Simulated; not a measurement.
# Al4C3, HSE06: a self-consistent calculation at fixed positions

Program: an electronic-structure code (development build), plane waves with its own PAW datasets. The cell is strained, with displaced atoms. It was generated, and needn't be a real material.

## Input

Lengths are in Å, energies in eV and positions fractional. Keys for the starting density, mixing and convergence are left out.

```yaml
crystal:
  lattice:
    - [0.04654, -1.689078, 2.916329]
    - [0.638445, -1.568515, -2.910775]
    - [8.520776, -0.088971, 0.08568]
  atoms:
    - { symbol: Al, position: [0.333486, 0.627475, 0.116707] }
    - { symbol: C, position: [0.215285, 0.458675, 0.34005] }
    - { symbol: Al, position: [0.825952, 0.737803, 0.38045] }
    - { symbol: Al, position: [0.721517, 0.41445, 0.879229] }
    - { symbol: C, position: [0.805163, 0.586435, 0.643041] }
    - { symbol: C, position: [0.998013, 0.04133, 0.991607] }
    - { symbol: Al, position: [0.10902, 0.266625, 0.605502] }
kpoints:
  mp_grid: { grid: [4, 4, 1], shift: [0, 0, 0] }
magnetization:
  spin_polarized: false
scf:
  occupations: { method: fermi_dirac, width: 0.0113 }
hamiltonian:
  pseudopotentials: { kind: paw }
  xc: hse06
basis:
  ecutwfc: 420
```

## Result

The hybrid ran on the mesh above. Its free energy and density were then corrected to a 6×6×2 mesh, by adding the change that a PBE run showed between the two meshes.

- Free energy: -2904.9958 eV per cell, -414.9994 eV per atom (its zero depends on the PAW datasets)
- Valence electrons: 24
- k-points at the start of the run: 10
- Spin: not polarised

Electrons near each atom are the smooth valence density's integral over a sphere (radii in Å: Al 1.40, C 1.06). The spheres may overlap, only waves up to 11 Å⁻¹ are summed, and the values aren't ionic charges.

| Atom | Electrons |
|---|---|
| Al 1 | 2.77 |
| C 2 | 4.18 |
| Al 3 | 3.06 |
| Al 4 | 2.67 |
| C 5 | 4.13 |
| C 6 | 3.89 |
| Al 7 | 3.06 |

Long-wave Fourier components of the smooth valence density, as its integral over the cell times exp(-iG·r), in electrons:

| h k l | d, Å | Re | Im |
|---|---|---|---|
| 0 0 1 | 8.284 | -0.85 | -0.15 |
| 0 0 2 | 4.142 | 1.51 | 0.13 |
| 1 -1 0 | 2.916 | 3.32 | 0.90 |
| 0 1 1 | 2.876 | 3.90 | -0.57 |
| 1 0 0 | 2.865 | 3.98 | 0.08 |
| 1 0 1 | 2.838 | -2.89 | 0.39 |
| 1 -1 -1 | 2.835 | -2.70 | 0.49 |
| 0 1 0 | 2.813 | -2.77 | 0.11 |
| 0 0 3 | 2.761 | 6.79 | 1.16 |
| 1 -1 1 | 2.674 | 5.12 | 1.00 |
| 0 1 2 | 2.629 | 4.86 | -0.52 |
| 1 0 -1 | 2.593 | 4.49 | -0.46 |
| 1 0 2 | 2.535 | 4.83 | 0.35 |
| 1 -1 -2 | 2.497 | 5.10 | 0.20 |

This state isn't known to be the ground state.
